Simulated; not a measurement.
# Pb2Bi2Cl2O4, PBE: a self-consistent calculation at fixed positions

Program: an electronic-structure code (development build), plane waves with its own PAW datasets. The cell is strained, with displaced atoms. It was generated, and needn't be a real material.

## Input

Lengths are in Å, energies in eV and positions fractional. Keys for the starting density, mixing and convergence are left out.

```yaml
crystal:
  lattice:
    - [-5.600115, 0.092752, -0.07366]
    - [0.091895, -5.417132, -0.036867]
    - [2.881382, -0.005294, 6.304208]
  atoms:
    - { symbol: Pb, position: [0.395176, 0.747331, 0.76596] }
    - { symbol: Pb, position: [0.627994, 0.258353, 0.236702] }
    - { symbol: Bi, position: [0.078824, 0.753118, 0.199] }
    - { symbol: Bi, position: [0.893654, 0.266526, 0.816475] }
    - { symbol: Cl, position: [0.718498, 0.775, 0.490839] }
    - { symbol: Cl, position: [0.283556, 0.27438, 0.495202] }
    - { symbol: O, position: [0.742269, 0.005104, 0.99842] }
    - { symbol: O, position: [0.254867, 0.521825, 0.02373] }
    - { symbol: O, position: [0.254376, 0.06437, 0.003913] }
    - { symbol: O, position: [0.758826, 0.477422, 0.033391] }
kpoints:
  mp_grid: { grid: [4, 4, 3], shift: [0.0, 0.5, 0.5] }
magnetization:
  spin_polarized: false
scf:
  occupations: { method: fermi_dirac }
  lower_state_search: "off"
hamiltonian:
  pseudopotentials: { kind: paw }
  xc: pbe
basis:
  ecutwfc: 420
```

## Result

- Free energy: -53036.0035 eV per cell, -5303.6004 eV per atom (its zero depends on the PAW datasets)
- Energy extrapolated to zero smearing: -53036.0035 eV per cell
- Valence electrons: 96
- k-points at the start of the run: 24
- Spin: not polarised

Electrons near each atom are the smooth valence density's integral over a sphere (radii in Å: Pb 1.40, Bi 1.40, Cl 1.28, O 0.95). The spheres may overlap, only waves up to 11 Å⁻¹ are summed, and the values aren't ionic charges.

| Atom | Electrons |
|---|---|
| Pb 1 | 11.83 |
| Pb 2 | 12.01 |
| Bi 3 | 12.66 |
| Bi 4 | 12.71 |
| Cl 5 | 6.20 |
| Cl 6 | 6.21 |
| O 7 | 5.63 |
| O 8 | 5.59 |
| O 9 | 5.60 |
| O 10 | 5.68 |

Long-wave Fourier components of the smooth valence density, as its integral over the cell times exp(-iG·r), in electrons:

| h k l | d, Å | Re | Im |
|---|---|---|---|
| 0 0 1 | 6.265 | 21.6 | -3.15 |
| 0 1 0 | 5.415 | -2.05 | -2.41 |
| 1 0 -1 | 5.161 | 4.37 | 3.28 |
| 1 0 0 | 5.060 | 0.46 | 2.77 |
| 0 1 -1 | 4.125 | -0.30 | -3.85 |
| 0 1 1 | 4.069 | -0.80 | -1.96 |
| 1 -1 -1 | 3.784 | 14.6 | 0.74 |
| 1 -1 0 | 3.766 | -14.0 | 0.69 |
| 1 1 -1 | 3.689 | -15.1 | -1.06 |
| 1 1 0 | 3.632 | 12.4 | 0.91 |
| 1 0 -2 | 3.391 | 3.96 | -1.40 |
| 1 0 1 | 3.306 | 7.72 | -1.05 |
| 0 0 2 | 3.133 | -1.93 | -1.25 |
| 1 -1 -2 | 2.885 | 32.5 | 3.77 |

This state isn't known to be the ground state.
